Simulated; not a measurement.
# SnCs2I6, a composed functional: a self-consistent calculation at fixed positions

Program: an electronic-structure code (development build), plane waves with its own PAW datasets. The cell is a slab in vacuum. It was generated, and needn't be a real material.

## Input

Lengths are in Å, energies in eV and positions fractional. Keys for the starting density, mixing and convergence are left out.

```yaml
crystal:
  lattice:
    - [8.337874, 0.0, 0.0]
    - [4.081236, 7.206728, 0.0]
    - [0.0, 0.0, 22.48943431]
  atoms:
    - { symbol: Sn, position: [0.293467, 0.300585, 0.62204474] }
    - { symbol: Cs, position: [0.290624, 0.291223, 0.39171866] }
    - { symbol: Cs, position: [0.959707, 0.971711, 0.53855906] }
    - { symbol: I, position: [0.260821, 0.857481, 0.38388454] }
    - { symbol: I, position: [0.47569, 0.3956, 0.54773599] }
    - { symbol: I, position: [0.024605, 0.411864, 0.55175324] }
    - { symbol: I, position: [0.815238, 0.776505, 0.40156539] }
    - { symbol: I, position: [0.78406, 0.295829, 0.37795526] }
    - { symbol: I, position: [0.406718, 0.971142, 0.54655125] }
kpoints:
  mp_grid: { grid: [3, 3, 1], shift: [0.5, 0.0, 0.0] }
magnetization:
  spin_polarized: false
scf:
  occupations: { method: fermi_dirac }
  lower_state_search: "off"
hamiltonian:
  pseudopotentials: { kind: paw }
  xc: { exchange: r2scan, correlation: pbesol }
efield:
  axis: 3
  dipole_correction: true
basis:
  ecutwfc: 500
```

## Result

- Free energy: -62672.2013 eV per cell, -6963.5779 eV per atom (its zero depends on the PAW datasets)
- Energy extrapolated to zero smearing: -62672.0611 eV per cell
- Valence electrons: 134
- k-points at the start of the run: 5
- Spin: not polarised

Electrons near each atom are the smooth valence density's integral over a sphere (radii in Å: Sn 1.40, Cs 1.40, I 1.40). The spheres may overlap, only waves up to 11 Å⁻¹ are summed, and the values aren't ionic charges.

| Atom | Electrons |
|---|---|
| Sn 1 | 12.28 |
| Cs 2 | 6.68 |
| Cs 3 | 6.68 |
| I 4 | 14.97 |
| I 5 | 15.19 |
| I 6 | 15.23 |
| I 7 | 14.98 |
| I 8 | 14.96 |
| I 9 | 15.11 |

Long-wave Fourier components of the smooth valence density, as its integral over the cell times exp(-iG·r), in electrons:

| h k l | d, Å | Re | Im |
|---|---|---|---|
| 0 0 1 | 22.489 | -112 | -11.3 |
| 0 0 2 | 11.245 | 57.2 | 10.8 |
| 0 0 3 | 7.497 | 1.56 | 5.47 |
| 1 0 0 | 7.255 | -2.86 | -16.4 |
| 0 1 0 | 7.207 | -1.01 | -19.5 |
| 1 1 0 | 7.179 | -12.7 | -1.77 |
| 1 0 1 | 6.905 | 18.9 | 5.62 |
| 1 0 -1 | 6.905 | -12.7 | 21.8 |
| 0 1 1 | 6.863 | 15.6 | 7.42 |
| 0 1 -1 | 6.863 | -13.8 | 23.7 |
| 1 1 1 | 6.839 | 3.40 | -14.6 |
| 1 1 -1 | 6.839 | 20.8 | 16.8 |
| 1 0 2 | 6.096 | -27.9 | 5.25 |
| 1 0 -2 | 6.096 | 20.6 | -20.2 |

This state isn't known to be the ground state.
